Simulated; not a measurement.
# B3Cd3Pt5Pd, PBE: a self-consistent calculation at fixed positions

Program: an electronic-structure code (development build), plane waves with its own PAW datasets. The cell is a crystal's, with a point defect. It was generated, and needn't be a real material.

## Input

Lengths are in Å, energies in eV and positions fractional. Keys for the starting density, mixing and convergence are left out.

```yaml
crystal:
  lattice:
    - [5.452827, -0.049665, 0.035874]
    - [-2.769425, 4.712598, 0.029649]
    - [0.051307, 0.078586, 7.863612]
  atoms:
    - { symbol: B, position: [0.487993, 0.980216, 0.49219] }
    - { symbol: B, position: [0.538141, 0.520546, 0.827144] }
    - { symbol: B, position: [0.994324, 0.500914, 0.165233] }
    - { symbol: Cd, position: [0.541851, 0.012048, 0.986017] }
    - { symbol: Cd, position: [0.500269, 0.488957, 0.344312] }
    - { symbol: Cd, position: [0.033626, 0.531488, 0.672876] }
    - { symbol: Pt, position: [0.150961, 0.290561, 0.015851] }
    - { symbol: Pt, position: [0.842239, 0.153007, 0.313403] }
    - { symbol: Pd, position: [0.751651, 0.864593, 0.670319] }
    - { symbol: Pt, position: [0.88418, 0.710356, 0.008445] }
    - { symbol: Pt, position: [0.159902, 0.876946, 0.318386] }
    - { symbol: Pt, position: [0.257259, 0.124071, 0.704118] }
kpoints:
  mp_grid: { grid: [4, 4, 3], shift: [0.5, 0.0, 0.5] }
magnetization:
  spin_polarized: false
scf:
  occupations: { method: fermi_dirac, width: 0.0226 }
  lower_state_search: "off"
hamiltonian:
  pseudopotentials: { kind: paw }
  xc: pbe
basis:
  ecutwfc: 420
```

## Result

- Free energy: -94819.3017 eV per cell, -7901.6085 eV per atom (its zero depends on the PAW datasets)
- Energy extrapolated to zero smearing: -94819.2970 eV per cell
- Valence electrons: 177
- k-points at the start of the run: 24
- Spin: not polarised

Electrons near each atom are the smooth valence density's integral over a sphere (radii in Å: B 1.15, Cd 1.40, Pt 1.40, Pd 1.40). The spheres may overlap, only waves up to 11 Å⁻¹ are summed, and the values aren't ionic charges.

| Atom | Electrons |
|---|---|
| B 1 | 2.71 |
| B 2 | 2.87 |
| B 3 | 3.35 |
| Cd 4 | 18.61 |
| Cd 5 | 18.56 |
| Cd 6 | 18.59 |
| Pt 7 | 17.05 |
| Pt 8 | 17.12 |
| Pd 9 | 17.52 |
| Pt 10 | 17.14 |
| Pt 11 | 17.02 |
| Pt 12 | 17.08 |

Long-wave Fourier components of the smooth valence density, as its integral over the cell times exp(-iG·r), in electrons:

| h k l | d, Å | Re | Im |
|---|---|---|---|
| 0 0 1 | 7.862 | 6.40 | 0.28 |
| 1 -1 0 | 4.751 | 9.95 | -1.60 |
| 0 1 0 | 4.686 | 13.0 | 0.66 |
| 1 0 0 | 4.675 | 15.8 | -0.52 |
| 1 -1 1 | 4.069 | -4.60 | -0.25 |
| 1 -1 -1 | 4.064 | -5.17 | 1.71 |
| 0 1 1 | 4.062 | 0.92 | -1.51 |
| 1 0 1 | 4.057 | 2.88 | 8.59 |
| 0 1 -1 | 3.990 | 13.2 | -6.62 |
| 1 0 -1 | 3.981 | -1.78 | -5.52 |
| 0 0 2 | 3.931 | -9.79 | 1.02 |
| 0 1 2 | 3.042 | 8.87 | 2.62 |
| 1 0 2 | 3.041 | -9.48 | -15.5 |
| 1 -1 2 | 3.031 | -2.50 | 9.40 |

This state isn't known to be the ground state.
